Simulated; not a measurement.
# K4P4Na2In2, r2SCAN: a self-consistent calculation at fixed positions

Program: an electronic-structure code (development build), plane waves with its own PAW datasets. The cell is a known structure type with other elements put in, at an estimated volume, with no exact symmetry. It was generated, and needn't be a real material.

## Input

Lengths are in Å, energies in eV and positions fractional. Keys for the starting density, mixing and convergence are left out.

```yaml
crystal:
  lattice:
    - [0.00147356, 0.0026908, 6.73361536]
    - [6.66762994, 0.01213021, 0.00147858]
    - [3.34666588, 7.59595299, -3.36304488]
  atoms:
    - { symbol: K, position: [0.8238, 0.42881, 0.641366] }
    - { symbol: K, position: [0.209225, 0.582444, 0.353421] }
    - { symbol: K, position: [0.671218, 0.048956, 0.356922] }
    - { symbol: K, position: [0.323207, 0.934938, 0.640423] }
    - { symbol: P, position: [0.589163, 0.652188, 0.182025] }
    - { symbol: P, position: [0.339504, 0.393784, 0.775057] }
    - { symbol: P, position: [0.899359, 0.815711, 0.816693] }
    - { symbol: P, position: [0.084036, 0.170227, 0.204569] }
    - { symbol: Na, position: [0.264904, 0.012084, 0.007521] }
    - { symbol: Na, position: [0.717803, 0.984723, 0.991254] }
    - { symbol: In, position: [0.748304, 0.50974, 0.011268] }
    - { symbol: In, position: [0.252203, 0.487191, 0.011711] }
kpoints:
  mp_grid: { grid: [3, 3, 3], shift: [0.5, 0.5, 0.5] }
magnetization:
  spin_polarized: false
scf:
  occupations: { method: gaussian, width: 0.0118 }
  lower_state_search: "off"
hamiltonian:
  pseudopotentials: { kind: paw }
  xc: r2scan
basis:
  ecutwfc: 500
```

## Result

- Free energy: -23413.7099 eV per cell, -1951.1425 eV per atom (its zero depends on the PAW datasets)
- Energy extrapolated to zero smearing: -23413.7099 eV per cell
- Valence electrons: 100
- k-points at the start of the run: 14
- Spin: not polarised

Electrons near each atom are the smooth valence density's integral over a sphere (radii in Å: K 1.40, P 1.39, Na 1.40, In 1.40). The spheres may overlap, only waves up to 11 Å⁻¹ are summed, and the values aren't ionic charges.

| Atom | Electrons |
|---|---|
| K 1 | 7.83 |
| K 2 | 7.84 |
| K 3 | 7.82 |
| K 4 | 7.83 |
| P 5 | 4.44 |
| P 6 | 4.32 |
| P 7 | 4.37 |
| P 8 | 4.34 |
| Na 9 | 8.37 |
| Na 10 | 8.38 |
| In 11 | 11.42 |
| In 12 | 11.42 |

Long-wave Fourier components of the smooth valence density, as its integral over the cell times exp(-iG·r), in electrons:

| h k l | d, Å | Re | Im |
|---|---|---|---|
| 0 0 1 | 7.591 | 26.0 | -1.64 |
| 1 0 0 | 6.157 | -3.03 | -1.80 |
| 1 0 -1 | 6.154 | -0.80 | -0.90 |
| 0 1 1 | 6.113 | -6.79 | 0.67 |
| 0 1 0 | 6.097 | -7.21 | 2.11 |
| 1 1 0 | 4.739 | -5.76 | -0.70 |
| 1 -1 -1 | 4.737 | 0.45 | 0.55 |
| 1 0 1 | 4.047 | -1.58 | 2.23 |
| 1 0 -2 | 4.044 | -1.50 | 1.26 |
| 0 1 2 | 4.038 | -4.41 | 4.11 |
| 1 1 1 | 4.026 | 2.43 | -1.91 |
| 0 1 -1 | 4.024 | -4.34 | 0.40 |
| 1 -1 -2 | 4.022 | 11.3 | -2.71 |
| 1 -1 0 | 4.015 | -6.96 | 3.06 |

This state isn't known to be the ground state.
